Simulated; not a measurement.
# Pt4Lu4Ge4, r2SCAN: a self-consistent calculation at fixed positions

Program: an electronic-structure code (development build), plane waves with its own PAW datasets. The cell is a known structure type with other elements put in, then strained and with its atoms displaced. It was generated, and needn't be a real material.

## Input

Lengths are in Å, energies in eV and positions fractional. Keys for the starting density, mixing and convergence are left out.

```yaml
crystal:
  lattice:
    - [6.856824, -0.012384, -0.005047]
    - [-0.007394, 4.191073, -0.106951]
    - [-0.00581, -0.206219, 8.626794]
  atoms:
    - { symbol: Pt, position: [0.143027, 0.234216, 0.047868] }
    - { symbol: Pt, position: [0.343666, 0.728882, 0.56256] }
    - { symbol: Pt, position: [0.649955, 0.299805, 0.44351] }
    - { symbol: Pt, position: [0.838693, 0.802221, 0.938822] }
    - { symbol: Lu, position: [0.034488, 0.255973, 0.667644] }
    - { symbol: Lu, position: [0.479484, 0.736594, 0.190756] }
    - { symbol: Lu, position: [0.515767, 0.246824, 0.830445] }
    - { symbol: Lu, position: [0.977507, 0.753037, 0.325149] }
    - { symbol: Ge, position: [0.236254, 0.280413, 0.376958] }
    - { symbol: Ge, position: [0.247768, 0.738666, 0.885692] }
    - { symbol: Ge, position: [0.747847, 0.282298, 0.113932] }
    - { symbol: Ge, position: [0.776895, 0.726095, 0.616435] }
kpoints:
  mp_grid: { grid: [3, 4, 2], shift: [0.5, 0.5, 0.0] }
magnetization:
  spin_polarized: false
scf:
  occupations: { method: fermi_dirac }
  lower_state_search: "off"
hamiltonian:
  pseudopotentials: { kind: paw }
  xc: r2scan
basis:
  ecutwfc: 500
```

## Result

- Free energy: -126343.5645 eV per cell, -10528.6304 eV per atom (its zero depends on the PAW datasets)
- Energy extrapolated to zero smearing: -126343.4362 eV per cell
- Valence electrons: 228
- k-points at the start of the run: 12
- Spin: not polarised

Electrons near each atom are the smooth valence density's integral over a sphere (radii in Å: Pt 1.40, Lu 1.40, Ge 1.40). The spheres may overlap, only waves up to 11 Å⁻¹ are summed, and the values aren't ionic charges.

| Atom | Electrons |
|---|---|
| Pt 1 | 16.90 |
| Pt 2 | 16.89 |
| Pt 3 | 16.90 |
| Pt 4 | 16.89 |
| Lu 5 | 22.84 |
| Lu 6 | 22.79 |
| Lu 7 | 22.74 |
| Lu 8 | 22.82 |
| Ge 9 | 13.11 |
| Ge 10 | 13.06 |
| Ge 11 | 13.08 |
| Ge 12 | 13.10 |

Long-wave Fourier components of the smooth valence density, as its integral over the cell times exp(-iG·r), in electrons:

| h k l | d, Å | Re | Im |
|---|---|---|---|
| 0 0 1 | 8.619 | -1.44 | -0.29 |
| 1 0 0 | 6.857 | 2.97 | -1.80 |
| 1 0 -1 | 5.370 | -10.6 | 0.09 |
| 1 0 1 | 5.362 | -5.52 | 2.87 |
| 0 0 2 | 4.309 | -1.07 | 3.54 |
| 0 1 0 | 4.187 | -8.91 | 0.08 |
| 0 1 -1 | 3.842 | -11.3 | -7.30 |
| 0 1 1 | 3.695 | 32.4 | 1.06 |
| 1 0 -2 | 3.651 | -1.76 | 6.36 |
| 1 0 2 | 3.646 | 10.4 | -2.09 |
| 1 -1 0 | 3.579 | 8.61 | 0.06 |
| 1 1 0 | 3.568 | 4.54 | 0.36 |
| 2 0 0 | 3.428 | 12.8 | -1.75 |
| 1 -1 1 | 3.355 | 1.42 | 0.72 |

This state isn't known to be the ground state.
